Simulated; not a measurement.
# TiO3Y, r2SCAN: a self-consistent calculation at fixed positions

Program: an electronic-structure code (development build), plane waves with its own PAW datasets. The cell is a known structure type with other elements put in, at an estimated volume. It was generated, and needn't be a real material.

## Input

Lengths are in Å, energies in eV and positions fractional. Keys for the starting density, mixing and convergence are left out.

```yaml
crystal:
  lattice:
    - [4.14748693, 0.0, 0.0]
    - [0.0, 4.14748693, 0.0]
    - [0.0, 0.0, 4.14748693]
  atoms:
    - { symbol: Ti, position: [0.0, 0.0, 0.0], spin: 1.0 }
    - { symbol: O, position: [0.5, 0.0, 0.0] }
    - { symbol: O, position: [0.0, 0.5, 0.0] }
    - { symbol: O, position: [0.0, 0.0, 0.5] }
    - { symbol: "Y", position: [0.5, 0.5, 0.5] }
kpoints:
  mp_grid: { grid: [4, 4, 4], shift: [0.5, 0.5, 0.5] }
magnetization:
  spin_polarized: true
scf:
  occupations: { method: gaussian, width: 0.0106 }
hamiltonian:
  pseudopotentials: { kind: paw }
  xc: r2scan
basis:
  ecutwfc: 500
```

## Result

- Free energy: -8076.9246 eV per cell, -1615.3849 eV per atom (its zero depends on the PAW datasets)
- Energy extrapolated to zero smearing: -8076.9246 eV per cell
- Valence electrons: 41
- k-points at the start of the run: 4
- Spin: collinear
- Total spin moment of the cell: about 0.5 μB

Electrons near each atom are the smooth valence density's integral over a sphere (radii in Å: Ti 1.40, O 0.95, Y 1.40). The spheres may overlap, only waves up to 11 Å⁻¹ are summed, and the values aren't ionic charges. The spin moments are the program's own, from other spheres that don't overlap.

| Atom | Electrons | Spin moment, μB |
|---|---|---|
| Ti 1 | 11.27 | 0.46 |
| O 2 | 5.65 | -0.01 |
| O 3 | 5.65 | -0.01 |
| O 4 | 5.65 | -0.01 |
| Y 5 | 8.45 | -0.07 |

Long-wave Fourier components of the smooth valence density, as the integral over the cell of the density times exp(-iG·r), in electrons:

| h k l | d, Å | Re | Im |
|---|---|---|---|
| 0 0 1 | 4.147 | 7.24 | 0.00 |
| 0 1 0 | 4.147 | 7.24 | 0.00 |
| 1 0 0 | 4.147 | 7.24 | 0.00 |
| 0 1 1 | 2.933 | 7.59 | 0.00 |
| 0 1 -1 | 2.933 | 7.59 | 0.00 |
| 1 0 1 | 2.933 | 7.59 | 0.00 |
| 1 0 -1 | 2.933 | 7.59 | 0.00 |
| 1 1 0 | 2.933 | 7.59 | 0.00 |
| 1 -1 0 | 2.933 | 7.59 | 0.00 |
| 1 1 1 | 2.395 | -9.27 | 0.00 |
| 1 1 -1 | 2.395 | -9.27 | 0.00 |
| 1 -1 1 | 2.395 | -9.27 | 0.00 |
| 1 -1 -1 | 2.395 | -9.27 | 0.00 |
| 0 0 2 | 2.074 | 17.6 | 0.00 |

This state isn't known to be the ground state.
